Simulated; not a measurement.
# Se2K3NaO8, a composed functional: a self-consistent calculation at fixed positions

Program: an electronic-structure code (development build), plane waves with its own PAW datasets. The cell is disordered. It was generated, and needn't be a real material.

## Input

Lengths are in Å, energies in eV and positions fractional. Keys for the starting density, mixing and convergence are left out.

```yaml
crystal:
  lattice:
    - [6.518954, 1.317717, 0.58277]
    - [0.374532, 5.317256, 0.154272]
    - [-0.980413, -1.391144, 7.300763]
  atoms:
    - { symbol: Se, position: [0.279671, 0.930033, 0.89646] }
    - { symbol: Se, position: [0.905619, 0.211327, 0.900036] }
    - { symbol: K, position: [0.753004, 0.725654, 0.739287] }
    - { symbol: K, position: [0.231547, 0.589282, 0.180014] }
    - { symbol: K, position: [0.361918, 0.356192, 0.697601] }
    - { symbol: Na, position: [0.72593, 0.685727, 0.286928] }
    - { symbol: O, position: [0.33161, 0.10782, 0.299374] }
    - { symbol: O, position: [0.35937, 0.893153, 0.47722] }
    - { symbol: O, position: [0.854544, 0.945241, 0.092803] }
    - { symbol: O, position: [0.717148, 0.099596, 0.508637] }
    - { symbol: O, position: [0.609264, 0.49323, 0.986553] }
    - { symbol: O, position: [0.065146, 0.096297, 0.358094] }
    - { symbol: O, position: [0.608484, 0.149869, 0.000863] }
    - { symbol: O, position: [0.049787, 0.103323, 0.622214] }
kpoints:
  mp_grid: { grid: [3, 4, 3], shift: [0.5, 0.5, 0.0] }
magnetization:
  spin_polarized: false
scf:
  occupations: { method: cold, width: 0.0256 }
  lower_state_search: "off"
hamiltonian:
  pseudopotentials: { kind: paw }
  xc:
    exchange: { pbe: { weight: 1.0, kappa: 0.596, mu: 0.2201 } }
    correlation: pbe
basis:
  ecutwfc: 420
```

## Result

- Free energy: -21530.3167 eV per cell, -1537.8798 eV per atom (its zero depends on the PAW datasets)
- Energy extrapolated to zero smearing: -21530.3168 eV per cell
- Valence electrons: 116
- k-points at the start of the run: 18
- Spin: not polarised

Electrons near each atom are the smooth valence density's integral over a sphere (radii in Å: Se 1.40, K 1.40, Na 1.40, O 0.95). The spheres may overlap, only waves up to 11 Å⁻¹ are summed, and the values aren't ionic charges.

| Atom | Electrons |
|---|---|
| Se 1 | 14.79 |
| Se 2 | 14.75 |
| K 3 | 7.88 |
| K 4 | 7.87 |
| K 5 | 7.90 |
| Na 6 | 8.19 |
| O 7 | 5.22 |
| O 8 | 5.27 |
| O 9 | 5.32 |
| O 10 | 5.26 |
| O 11 | 5.40 |
| O 12 | 5.18 |
| O 13 | 5.28 |
| O 14 | 5.24 |

Long-wave Fourier components of the smooth valence density, as its integral over the cell times exp(-iG·r), in electrons:

| h k l | d, Å | Re | Im |
|---|---|---|---|
| 0 0 1 | 7.388 | 17.4 | 8.61 |
| 1 0 0 | 6.428 | 1.71 | 0.07 |
| 0 1 0 | 5.079 | 25.9 | -7.34 |
| 1 0 -1 | 4.940 | 2.84 | 3.15 |
| 1 0 1 | 4.763 | 1.44 | 6.75 |
| 1 1 0 | 4.608 | 10.8 | -17.9 |
| 0 1 -1 | 4.515 | -12.5 | -6.79 |
| 1 1 -1 | 4.232 | 6.24 | -10.4 |
| 0 1 1 | 3.918 | 8.60 | 1.76 |
| 0 0 2 | 3.694 | 2.56 | 17.1 |
| 1 1 1 | 3.652 | 22.1 | 4.79 |
| 1 -1 0 | 3.561 | 8.47 | 1.27 |
| 1 -1 1 | 3.321 | -9.99 | -2.90 |
| 1 0 -2 | 3.255 | -5.77 | 3.34 |

This state isn't known to be the ground state.
